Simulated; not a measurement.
# Ni2Sb2Mn2, r2SCAN: a self-consistent calculation at fixed positions

Program: an electronic-structure code (development build), plane waves with its own PAW datasets. The cell is a slab in vacuum. It was generated, and needn't be a real material.

## Input

Lengths are in Å, energies in eV and positions fractional. Keys for the starting density, mixing and convergence are left out.

```yaml
crystal:
  lattice:
    - [4.09207, 0.0, 0.0]
    - [0.001732, -4.093097, 0.0]
    - [0.0, 0.0, 16.786274]
  atoms:
    - { symbol: Ni, position: [0.888741, 0.586155, 0.129924] }
    - { symbol: Ni, position: [0.397253, 0.110683, 0.320634] }
    - { symbol: Sb, position: [0.374021, 0.628169, 0.061114] }
    - { symbol: Sb, position: [0.817956, 0.17632, 0.214021] }
    - { symbol: Mn, position: [0.876777, 0.161508, 0.043855] }
    - { symbol: Mn, position: [0.30562, 0.62291, 0.211136] }
kpoints:
  mp_grid: { grid: [5, 5, 1], shift: [0.0, 0.0, 0.0] }
magnetization:
  spin_polarized: false
scf:
  occupations: { method: fermi_dirac }
  lower_state_search: "off"
hamiltonian:
  pseudopotentials: { kind: paw }
  xc: r2scan
basis:
  ecutwfc: 500
```

## Result

- Free energy: -32488.0492 eV per cell, -5414.6749 eV per atom (its zero depends on the PAW datasets)
- Energy extrapolated to zero smearing: -32487.8193 eV per cell
- Valence electrons: 96
- k-points at the start of the run: 13
- Spin: not polarised

Electrons near each atom are the smooth valence density's integral over a sphere (radii in Å: Ni 1.38, Sb 1.40, Mn 1.40). The spheres may overlap, only waves up to 11 Å⁻¹ are summed, and the values aren't ionic charges.

| Atom | Electrons |
|---|---|
| Ni 1 | 18.65 |
| Ni 2 | 17.20 |
| Sb 3 | 13.35 |
| Sb 4 | 13.33 |
| Mn 5 | 14.24 |
| Mn 6 | 14.55 |

Long-wave Fourier components of the smooth valence density, as its integral over the cell times exp(-iG·r), in electrons:

| h k l | d, Å | Re | Im |
|---|---|---|---|
| 0 0 1 | 16.786 | 39.3 | -67.3 |
| 0 0 2 | 8.393 | -15.0 | -33.6 |
| 0 0 3 | 5.595 | 0.62 | -8.17 |
| 0 0 4 | 4.197 | 1.17 | -16.5 |
| 0 1 0 | 4.093 | -6.58 | -5.61 |
| 1 0 0 | 4.092 | 0.82 | -0.15 |
| 0 1 1 | 3.977 | -20.1 | 10.6 |
| 0 1 -1 | 3.977 | -11.6 | 3.05 |
| 1 0 1 | 3.976 | 11.2 | 13.4 |
| 1 0 -1 | 3.976 | 17.3 | 8.30 |
| 0 1 2 | 3.679 | 11.5 | 28.8 |
| 0 1 -2 | 3.679 | -17.9 | -21.4 |
| 1 0 2 | 3.678 | 22.8 | -12.0 |
| 1 0 -2 | 3.678 | -6.24 | 27.6 |

This state isn't known to be the ground state.
